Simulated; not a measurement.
# O4Rb2Lu2, r2SCAN: a self-consistent calculation at fixed positions

Program: an electronic-structure code (development build), plane waves with its own PAW datasets. The cell is a known structure type with other elements put in, then strained and with its atoms displaced. It was generated, and needn't be a real material.

## Input

Lengths are in Å, energies in eV and positions fractional. Keys for the starting density, mixing and convergence are left out.

```yaml
crystal:
  lattice:
    - [1.761585, 3.046162, -0.001496]
    - [-1.7564, 3.043168, -0.001511]
    - [5.5e-05, -0.006532, 13.231222]
  atoms:
    - { symbol: O, position: [0.331417, 0.332064, 0.431139] }
    - { symbol: O, position: [0.667154, 0.689184, 0.92415] }
    - { symbol: O, position: [0.347847, 0.328921, 0.070964] }
    - { symbol: O, position: [0.688578, 0.650896, 0.569366] }
    - { symbol: Rb, position: [0.666951, 0.686017, 0.241388] }
    - { symbol: Rb, position: [0.333169, 0.322981, 0.743364] }
    - { symbol: Lu, position: [0.994657, 0.987494, 0.504159] }
    - { symbol: Lu, position: [0.010264, 0.018384, 0.996697] }
kpoints:
  mp_grid: { grid: [6, 6, 2], shift: [0.5, 0.0, 0.0] }
magnetization:
  spin_polarized: false
scf:
  occupations: { method: fermi_dirac }
  lower_state_search: "off"
hamiltonian:
  pseudopotentials: { kind: paw }
  xc: r2scan
basis:
  ecutwfc: 500
```

## Result

- Free energy: -38329.8241 eV per cell, -4791.2280 eV per atom (its zero depends on the PAW datasets)
- Energy extrapolated to zero smearing: -38329.8241 eV per cell
- Valence electrons: 92
- k-points at the start of the run: 36
- Spin: not polarised

Electrons near each atom are the smooth valence density's integral over a sphere (radii in Å: O 0.95, Rb 1.40, Lu 1.40). The spheres may overlap, only waves up to 11 Å⁻¹ are summed, and the values aren't ionic charges.

| Atom | Electrons |
|---|---|
| O 1 | 5.71 |
| O 2 | 5.71 |
| O 3 | 5.72 |
| O 4 | 5.75 |
| Rb 5 | 7.49 |
| Rb 6 | 7.49 |
| Lu 7 | 23.15 |
| Lu 8 | 23.08 |

Long-wave Fourier components of the smooth valence density, as its integral over the cell times exp(-iG·r), in electrons:

| h k l | d, Å | Re | Im |
|---|---|---|---|
| 0 0 1 | 13.231 | -0.05 | 1.32 |
| 0 0 2 | 6.616 | 45.3 | -1.42 |
| 0 0 3 | 4.410 | -1.07 | 2.93 |
| 0 0 4 | 3.308 | 40.8 | 1.20 |
| 1 0 0 | 3.048 | 21.2 | -0.04 |
| 1 1 0 | 3.045 | 19.4 | -0.46 |
| 0 1 0 | 3.044 | 21.9 | -0.58 |
| 1 0 -1 | 2.971 | -1.04 | -2.51 |
| 1 0 1 | 2.970 | -0.71 | -0.29 |
| 1 1 -1 | 2.968 | -0.28 | -5.33 |
| 0 1 -1 | 2.967 | 0.44 | -3.13 |
| 1 1 1 | 2.966 | -0.12 | -4.30 |
| 0 1 1 | 2.966 | 1.39 | -2.01 |
| 1 0 -2 | 2.769 | 31.0 | -0.42 |

This state isn't known to be the ground state.
